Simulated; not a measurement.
# Ca2Sn2Si2O10, a composed functional: a self-consistent calculation at fixed positions

Program: an electronic-structure code (development build), plane waves with its own PAW datasets. The cell matches entry 9002892 of the Crystallography Open Database, at 0.989 times its volume per atom.

## Input

Lengths are in Å, energies in eV and positions fractional. Keys for the starting density, mixing and convergence are left out.

```yaml
crystal:
  lattice:
    - [-7.12681032, 0.0, 0.0]
    - [-1.3172886, -4.42925836, 3.04962275]
    - [-1.3172886, 4.42925836, 3.04962275]
  atoms:
    - { symbol: Ca, position: [0.75, 0.8372, 0.1628] }
    - { symbol: Ca, position: [0.25, 0.1628, 0.8372] }
    - { symbol: Sn, position: [0.5, 0.5, 0.5] }
    - { symbol: Sn, position: [0.0, 0.5, 0.5] }
    - { symbol: Si, position: [0.25, 0.8185, 0.1815] }
    - { symbol: Si, position: [0.75, 0.1815, 0.8185] }
    - { symbol: O, position: [0.25, 0.413, 0.587] }
    - { symbol: O, position: [0.75, 0.587, 0.413] }
    - { symbol: O, position: [0.0853, 0.1081, 0.2439] }
    - { symbol: O, position: [0.4147, 0.7561, 0.8919] }
    - { symbol: O, position: [0.9147, 0.8919, 0.7561] }
    - { symbol: O, position: [0.5853, 0.2439, 0.1081] }
    - { symbol: O, position: [0.63, 0.1764, 0.5996] }
    - { symbol: O, position: [0.87, 0.4004, 0.8236] }
    - { symbol: O, position: [0.37, 0.8236, 0.4004] }
    - { symbol: O, position: [0.13, 0.5996, 0.1764] }
kpoints:
  mp_grid: { grid: [3, 4, 4], shift: [0.0, 0.0, 0.0] }
magnetization:
  spin_polarized: false
scf:
  occupations: { method: gaussian, width: 0.0507 }
  lower_state_search: "off"
hamiltonian:
  pseudopotentials: { kind: paw }
  xc: { exchange: { rpbe: 0.76, rpw86: 0.24 }, correlation: pbesol }
basis:
  ecutwfc: 420
```

## Result

- Free energy: -22775.7855 eV per cell, -1423.4866 eV per atom (its zero depends on the PAW datasets)
- Energy extrapolated to zero smearing: -22775.7855 eV per cell
- Valence electrons: 116
- k-points at the start of the run: 17
- Spin: not polarised

Electrons near each atom are the smooth valence density's integral over a sphere (radii in Å: Ca 1.40, Sn 1.40, Si 1.40, O 0.95). The spheres may overlap, only waves up to 11 Å⁻¹ are summed, and the values aren't ionic charges.

| Atom | Electrons |
|---|---|
| Ca 1 | 8.54 |
| Ca 2 | 8.54 |
| Sn 3 | 12.89 |
| Sn 4 | 12.89 |
| Si 5 | 7.13 |
| Si 6 | 7.13 |
| O 7 | 5.86 |
| O 8 | 5.86 |
| O 9 | 5.88 |
| O 10 | 5.88 |
| O 11 | 5.88 |
| O 12 | 5.88 |
| O 13 | 5.88 |
| O 14 | 5.88 |
| O 15 | 5.88 |
| O 16 | 5.88 |

Long-wave Fourier components of the smooth valence density, as its integral over the cell times exp(-iG·r), in electrons:

| h k l | d, Å | Re | Im |
|---|---|---|---|
| 0 0 1 | 5.024 | -16.4 | 0.00 |
| 0 1 0 | 5.024 | -16.4 | 0.00 |
| 1 0 1 | 4.816 | 3.23 | 0.00 |
| 1 1 0 | 4.816 | -3.23 | 0.00 |
| 0 1 -1 | 4.429 | 11.5 | 0.00 |
| 1 1 -1 | 3.668 | 0.64 | 0.00 |
| 1 -1 1 | 3.668 | -0.64 | 0.00 |
| 1 0 -1 | 3.474 | 1.23 | 0.00 |
| 1 -1 0 | 3.474 | -1.23 | 0.00 |
| 2 0 1 | 3.273 | -28.9 | 0.00 |
| 2 1 0 | 3.273 | -28.9 | 0.00 |
| 2 0 0 | 3.271 | 0.99 | 0.00 |
| 0 1 1 | 3.050 | 30.8 | 0.00 |
| 2 1 1 | 2.869 | -6.26 | 0.00 |

This state isn't known to be the ground state.
